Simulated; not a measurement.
# Y2Fe2Si4, r2SCAN: a self-consistent calculation at fixed positions

Program: an electronic-structure code (development build), plane waves with its own PAW datasets. The cell is a known structure type with other elements put in, then strained and with its atoms displaced. It was generated, and needn't be a real material.

## Input

Lengths are in Å, energies in eV and positions fractional. Keys for the starting density, mixing and convergence are left out.

```yaml
crystal:
  lattice:
    - [4.177589, -0.096692, -0.09021]
    - [2.289578, -8.583203, 0.030485]
    - [0.088297, 0.03563, -3.841384]
  atoms:
    - { symbol: "Y", position: [0.062676, 0.789331, 0.757723] }
    - { symbol: "Y", position: [0.970506, 0.191209, 0.198749] }
    - { symbol: Fe, position: [0.744374, 0.48888, 0.794485] }
    - { symbol: Fe, position: [0.190075, 0.513883, 0.218868] }
    - { symbol: Si, position: [0.477914, 0.064729, 0.725906] }
    - { symbol: Si, position: [0.524125, 0.914268, 0.2274] }
    - { symbol: Si, position: [0.272261, 0.365296, 0.811232] }
    - { symbol: Si, position: [0.673324, 0.621536, 0.221714] }
kpoints:
  mp_grid: { grid: [5, 2, 5], shift: [0.5, 0.5, 0.5] }
magnetization:
  spin_polarized: false
scf:
  occupations: { method: fermi_dirac }
  lower_state_search: "off"
hamiltonian:
  pseudopotentials: { kind: paw }
  xc: r2scan
basis:
  ecutwfc: 500
```

## Result

- Free energy: -19249.2191 eV per cell, -2406.1524 eV per atom (its zero depends on the PAW datasets)
- Energy extrapolated to zero smearing: -19249.1349 eV per cell
- Valence electrons: 70
- k-points at the start of the run: 25
- Spin: not polarised

Electrons near each atom are the smooth valence density's integral over a sphere (radii in Å: Y 1.40, Fe 1.40, Si 1.40). The spheres may overlap, only waves up to 11 Å⁻¹ are summed, and the values aren't ionic charges.

| Atom | Electrons |
|---|---|
| Y 1 | 8.89 |
| Y 2 | 8.95 |
| Fe 3 | 16.30 |
| Fe 4 | 16.33 |
| Si 5 | 3.66 |
| Si 6 | 3.68 |
| Si 7 | 4.10 |
| Si 8 | 4.29 |

Long-wave Fourier components of the smooth valence density, as the integral over the cell of the density times exp(-iG·r), in electrons:

| h k l | d, Å | Re | Im |
|---|---|---|---|
| 0 1 0 | 8.527 | -23.3 | 0.84 |
| 0 2 0 | 4.263 | 17.2 | -1.60 |
| 1 1 0 | 4.096 | -0.31 | -1.50 |
| 1 0 0 | 4.008 | 12.6 | -0.66 |
| 0 0 1 | 3.838 | 9.72 | -0.04 |
| 0 1 -1 | 3.526 | 0.07 | -1.50 |
| 0 1 1 | 3.474 | -11.6 | -1.72 |
| 1 2 0 | 3.441 | -6.47 | 0.42 |
| 1 -1 0 | 3.289 | -5.35 | -0.83 |
| 0 2 -1 | 2.881 | 13.0 | 0.53 |
| 1 1 1 | 2.858 | 11.4 | 2.29 |
| 0 3 0 | 2.842 | -27.6 | -0.61 |
| 1 0 1 | 2.841 | -13.9 | -3.08 |
| 0 2 1 | 2.825 | -5.14 | -1.45 |

This state isn't known to be the ground state. Spin polarisation was switched off, and a magnetic state may lie much lower.
